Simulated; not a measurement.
# Cu4GaMgRuSr2H6, a composed functional: a self-consistent calculation at fixed positions

Program: an electronic-structure code (development build), plane waves with its own PAW datasets. The cell is a stack of two films. It was generated, and needn't be a real material.

## Input

Lengths are in Å, energies in eV and positions fractional. Keys for the starting density, mixing and convergence are left out.

```yaml
crystal:
  lattice:
    - [5.072961, -0.000642, 0.000178]
    - [2.537037, -4.398303, -0.001254]
    - [0.000329, 0.002868, 9.361645]
  atoms:
    - { symbol: Cu, position: [0.283513, 0.596065, 0.206951], spin: 1.0 }
    - { symbol: Cu, position: [0.277956, 0.100511, 0.207357], spin: 1.0 }
    - { symbol: Cu, position: [0.114971, 0.434709, 0.029624], spin: 1.0 }
    - { symbol: Cu, position: [0.786192, 0.603264, 0.211246], spin: 1.0 }
    - { symbol: Ga, position: [0.781752, 0.098976, 0.352725], spin: 0.0 }
    - { symbol: Mg, position: [0.784417, 0.094719, 0.068662], spin: 0.0 }
    - { symbol: Ru, position: [0.096674, 0.573477, 0.692332], spin: 2.0 }
    - { symbol: Sr, position: [0.430663, 0.896423, 0.820666], spin: 0.0 }
    - { symbol: Sr, position: [0.764976, 0.238682, 0.565285], spin: 0.0 }
    - { symbol: H, position: [0.395633, 0.414003, 0.809068], spin: 0.0 }
    - { symbol: H, position: [0.946524, 0.859078, 0.806407], spin: 0.0 }
    - { symbol: H, position: [0.7945, 0.723016, 0.576405], spin: 0.0 }
    - { symbol: H, position: [0.250491, 0.257566, 0.576308], spin: 0.0 }
    - { symbol: H, position: [0.245714, 0.71757, 0.576277], spin: 0.0 }
    - { symbol: H, position: [0.950839, 0.405749, 0.807158], spin: 0.0 }
kpoints:
  mp_grid: { grid: [4, 4, 2], shift: [0.0, 0.0, 0.0] }
magnetization:
  spin_polarized: true
scf:
  occupations: { method: fermi_dirac }
hamiltonian:
  pseudopotentials: { kind: paw }
  xc: { exchange: { b88: 0.27, pbe: 0.73 }, correlation: pbesol }
basis:
  ecutwfc: 420
```

## Result

- Free energy: -45344.4997 eV per cell, -3022.9666 eV per atom (its zero depends on the PAW datasets)
- Energy extrapolated to zero smearing: -45344.4357 eV per cell
- Valence electrons: 141
- k-points at the start of the run: 20
- Spin: collinear, with every site's spin moment under 0.01 μB

Electrons near each atom are the smooth valence density's integral over a sphere (radii in Å: Cu 1.40, Ga 1.40, Mg 1.40, Ru 1.40, Sr 1.40, H 0.66). The spheres may overlap, only waves up to 11 Å⁻¹ are summed, and the values aren't ionic charges.

| Atom | Electrons |
|---|---|
| Cu 1 | 18.64 |
| Cu 2 | 18.63 |
| Cu 3 | 18.81 |
| Cu 4 | 18.62 |
| Ga 5 | 12.28 |
| Mg 6 | 8.87 |
| Ru 7 | 15.69 |
| Sr 8 | 8.09 |
| Sr 9 | 8.39 |
| H 10 | 0.69 |
| H 11 | 0.72 |
| H 12 | 0.69 |
| H 13 | 0.67 |
| H 14 | 0.70 |
| H 15 | 0.68 |

Long-wave Fourier components of the smooth valence density, as its integral over the cell times exp(-iG·r), in electrons:

| h k l | d, Å | Re | Im |
|---|---|---|---|
| 0 0 1 | 9.362 | 22.1 | -40.7 |
| 0 0 2 | 4.681 | -35.7 | -36.1 |
| 0 1 0 | 4.398 | -20.1 | -4.17 |
| 1 1 0 | 4.395 | -18.1 | 13.6 |
| 1 0 0 | 4.394 | 19.9 | -13.3 |
| 0 1 -1 | 3.982 | -6.66 | 0.40 |
| 0 1 1 | 3.980 | -16.2 | -0.30 |
| 1 1 -1 | 3.979 | -14.3 | -3.39 |
| 1 0 1 | 3.978 | 5.85 | -14.6 |
| 1 1 1 | 3.978 | -28.6 | -2.23 |
| 1 0 -1 | 3.977 | 4.47 | -21.0 |
| 0 1 -2 | 3.206 | 2.87 | -44.7 |
| 1 1 -2 | 3.204 | 2.49 | -1.71 |
| 1 0 2 | 3.204 | -5.21 | 2.46 |

This state isn't known to be the ground state.
